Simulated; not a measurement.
# Sb2Au2Na4, a composed functional: a self-consistent calculation at fixed positions

Program: an electronic-structure code (development build), plane waves with its own PAW datasets. The cell is strained, with displaced atoms. It was generated, and needn't be a real material.

## Input

Lengths are in Å, energies in eV and positions fractional. Keys for the starting density, mixing and convergence are left out.

```yaml
crystal:
  lattice:
    - [4.507197, 3.754714, 0.044263]
    - [4.483375, -3.725483, 0.073637]
    - [-0.074217, 0.022689, -5.709422]
  atoms:
    - { symbol: Sb, position: [0.183288, 0.79934, 0.75582] }
    - { symbol: Sb, position: [0.805041, 0.223347, 0.232041] }
    - { symbol: Au, position: [0.484752, 0.51987, 0.007867] }
    - { symbol: Au, position: [0.502432, 0.467322, 0.488151] }
    - { symbol: Na, position: [0.678581, 0.955865, 0.723036] }
    - { symbol: Na, position: [0.333351, 0.062613, 0.260112] }
    - { symbol: Na, position: [0.938356, 0.764851, 0.20992] }
    - { symbol: Na, position: [0.023259, 0.340635, 0.708766] }
kpoints:
  mp_grid: { grid: [2, 2, 2], shift: [0, 0, 0] }
magnetization:
  spin_polarized: false
scf:
  occupations: { method: fermi_dirac, width: 0.1107 }
hamiltonian:
  pseudopotentials: { kind: paw }
  xc:
    exchange: pbe
    correlation: pbe
    exx: { coeff: 0.272, omega: 0.337 }
basis:
  ecutwfc: 420
```

## Result

The hybrid ran on the mesh above. Its free energy and density were then corrected to a 3×3×3 mesh, by adding the change that a PBE run showed between the two meshes.

- Free energy: -45232.5619 eV per cell, -5654.0702 eV per atom (its zero depends on the PAW datasets)
- Valence electrons: 104
- k-points at the start of the run: 8
- Spin: not polarised

Electrons near each atom are the smooth valence density's integral over a sphere (radii in Å: Sb 1.40, Au 1.40, Na 1.40). The spheres may overlap, only waves up to 11 Å⁻¹ are summed, and the values aren't ionic charges.

| Atom | Electrons |
|---|---|
| Sb 1 | 13.24 |
| Sb 2 | 13.35 |
| Au 3 | 17.93 |
| Au 4 | 17.94 |
| Na 5 | 8.29 |
| Na 6 | 8.29 |
| Na 7 | 8.38 |
| Na 8 | 8.30 |

Long-wave Fourier components of the smooth valence density, as the integral over the cell of the density times exp(-iG·r), in electrons:

| h k l | d, Å | Re | Im |
|---|---|---|---|
| 1 0 0 | 5.768 | -15.6 | 1.14 |
| 0 1 0 | 5.731 | -15.0 | -1.40 |
| 0 0 1 | 5.708 | 0.02 | -2.06 |
| 1 1 0 | 4.494 | 34.8 | 4.26 |
| 0 1 -1 | 4.091 | 12.9 | 8.25 |
| 1 0 -1 | 4.079 | -9.97 | -4.08 |
| 1 0 1 | 4.036 | 12.3 | 2.98 |
| 0 1 1 | 3.999 | -13.3 | 6.13 |
| 1 -1 0 | 3.740 | 8.09 | -1.72 |
| 1 1 -1 | 3.577 | 4.06 | 2.41 |
| 1 1 1 | 3.487 | 3.06 | -3.59 |
| 1 -1 1 | 3.140 | -13.6 | -4.48 |
| 1 -1 -1 | 3.117 | 14.9 | 8.15 |
| 2 0 0 | 2.884 | 13.8 | 4.15 |

This state isn't known to be the ground state.
